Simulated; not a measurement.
# Th2Rh4, PBE: a self-consistent calculation at fixed positions

Program: an electronic-structure code (development build), plane waves with its own PAW datasets. The cell is a known structure type with other elements put in, at an estimated volume. It was generated, and needn't be a real material.

## Input

Lengths are in Å, energies in eV and positions fractional. Keys for the starting density, mixing and convergence are left out.

```yaml
crystal:
  lattice:
    - [0.0, 3.862474, 3.862474]
    - [3.862474, 0.0, 3.862474]
    - [3.862474, 3.862474, 0.0]
  atoms:
    - { symbol: Th, position: [0.0, 0.0, 0.0] }
    - { symbol: Th, position: [0.25, 0.25, 0.25] }
    - { symbol: Rh, position: [0.625, 0.625, 0.625] }
    - { symbol: Rh, position: [0.125, 0.625, 0.625] }
    - { symbol: Rh, position: [0.625, 0.625, 0.125] }
    - { symbol: Rh, position: [0.625, 0.125, 0.625] }
kpoints:
  mp_grid: { grid: [4, 4, 4], shift: [0.0, 0.0, 0.0] }
magnetization:
  spin_polarized: false
scf:
  occupations: { method: fermi_dirac }
  lower_state_search: "off"
hamiltonian:
  pseudopotentials: { kind: paw }
  xc: pbe
basis:
  ecutwfc: 420
```

## Result

- Free energy: -52083.4430 eV per cell, -8680.5738 eV per atom (its zero depends on the PAW datasets)
- Energy extrapolated to zero smearing: -52083.3470 eV per cell
- Valence electrons: 92
- k-points at the start of the run: 8
- Spin: not polarised

Electrons near each atom are the smooth valence density's integral over a sphere (radii in Å: Th 1.40, Rh 1.40). The spheres may overlap, only waves up to 11 Å⁻¹ are summed, and the values aren't ionic charges.

| Atom | Electrons |
|---|---|
| Th 1 | 8.64 |
| Th 2 | 8.64 |
| Rh 3 | 16.32 |
| Rh 4 | 16.32 |
| Rh 5 | 16.32 |
| Rh 6 | 16.32 |

Long-wave Fourier components of the smooth valence density, as the integral over the cell of the density times exp(-iG·r), in electrons:

| h k l | d, Å | Re | Im |
|---|---|---|---|
| 0 1 0 | 4.460 | -12.4 | 12.4 |
| 1 0 0 | 4.460 | -12.4 | 12.4 |
| 0 0 1 | 4.460 | -12.4 | 12.4 |
| 1 1 1 | 4.460 | -12.4 | -12.4 |
| 1 -1 0 | 2.731 | 6.05 | 0.00 |
| 0 1 -1 | 2.731 | 6.05 | 0.00 |
| 1 0 -1 | 2.731 | 6.05 | 0.00 |
| 1 2 1 | 2.731 | 6.05 | 0.00 |
| 2 1 1 | 2.731 | 6.05 | 0.00 |
| 1 1 2 | 2.731 | 6.05 | 0.00 |
| 0 2 1 | 2.329 | 13.6 | 13.6 |
| 1 1 -1 | 2.329 | 13.6 | -13.6 |
| 1 2 0 | 2.329 | 13.6 | 13.6 |
| 2 0 1 | 2.329 | 13.6 | 13.6 |

This state isn't known to be the ground state.
